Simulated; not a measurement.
# Yb3Ga3Cd3, a composed functional: a self-consistent calculation at fixed positions

Program: an electronic-structure code (development build), plane waves with its own PAW datasets. The cell is a known structure type with other elements put in, then strained and with its atoms displaced. It was generated, and needn't be a real material.

## Input

Lengths are in Å, energies in eV and positions fractional. Keys for the starting density, mixing and convergence are left out.

```yaml
crystal:
  lattice:
    - [3.871809, 6.651353, 0.009683]
    - [-3.792914, 6.605803, 0.02515]
    - [-0.00937, 0.012184, 4.664822]
  atoms:
    - { symbol: Yb, position: [0.418216, 0.58758, 0.980854] }
    - { symbol: Yb, position: [0.56544, 0.015226, 0.973594] }
    - { symbol: Yb, position: [0.025273, 0.420051, 0.987039] }
    - { symbol: Ga, position: [0.973141, 0.00633, 0.998437] }
    - { symbol: Ga, position: [0.315134, 0.349504, 0.493682] }
    - { symbol: Ga, position: [0.666471, 0.656781, 0.488668] }
    - { symbol: Cd, position: [0.76635, 0.245816, 0.469513] }
    - { symbol: Cd, position: [0.242338, 0.00574, 0.482705] }
    - { symbol: Cd, position: [0.985253, 0.752617, 0.50254] }
kpoints:
  mp_grid: { grid: [3, 3, 4], shift: [0.0, 0.5, 0.0] }
magnetization:
  spin_polarized: false
scf:
  occupations: { method: methfessel_paxton, width: 0.2111 }
  lower_state_search: "off"
hamiltonian:
  pseudopotentials: { kind: paw }
  xc: { exchange: slater, correlation: none }
basis:
  ecutwfc: 420
```

## Result

- Free energy: -74974.0938 eV per cell, -8330.4549 eV per atom (its zero depends on the PAW datasets)
- Energy extrapolated to zero smearing: -74974.1703 eV per cell
- Valence electrons: 171
- k-points at the start of the run: 19
- Spin: not polarised

Electrons near each atom are the smooth valence density's integral over a sphere (radii in Å: Yb 1.40, Ga 1.40, Cd 1.40). The spheres may overlap, only waves up to 11 Å⁻¹ are summed, and the values aren't ionic charges.

| Atom | Electrons |
|---|---|
| Yb 1 | 21.92 |
| Yb 2 | 21.92 |
| Yb 3 | 21.92 |
| Ga 4 | 11.85 |
| Ga 5 | 11.90 |
| Ga 6 | 11.86 |
| Cd 7 | 18.70 |
| Cd 8 | 18.69 |
| Cd 9 | 18.70 |

Long-wave Fourier components of the smooth valence density, as its integral over the cell times exp(-iG·r), in electrons:

| h k l | d, Å | Re | Im |
|---|---|---|---|
| 1 0 0 | 6.670 | 4.52 | -2.46 |
| 1 1 0 | 6.628 | -0.35 | 2.11 |
| 0 1 0 | 6.601 | 1.36 | -2.04 |
| 0 0 1 | 4.665 | -1.28 | 1.49 |
| 2 1 0 | 3.848 | -8.56 | 7.85 |
| 1 -1 0 | 3.832 | -5.33 | 8.26 |
| 1 1 1 | 3.824 | -12.6 | 0.56 |
| 1 0 -1 | 3.824 | -14.5 | -0.79 |
| 1 0 1 | 3.821 | -11.3 | -6.33 |
| 0 1 1 | 3.821 | -10.9 | -2.54 |
| 1 2 0 | 3.808 | -4.37 | 4.12 |
| 1 1 -1 | 3.805 | -5.84 | 8.97 |
| 0 1 -1 | 3.799 | -4.69 | -0.19 |
| 2 0 0 | 3.335 | 20.7 | 2.77 |

This state isn't known to be the ground state.
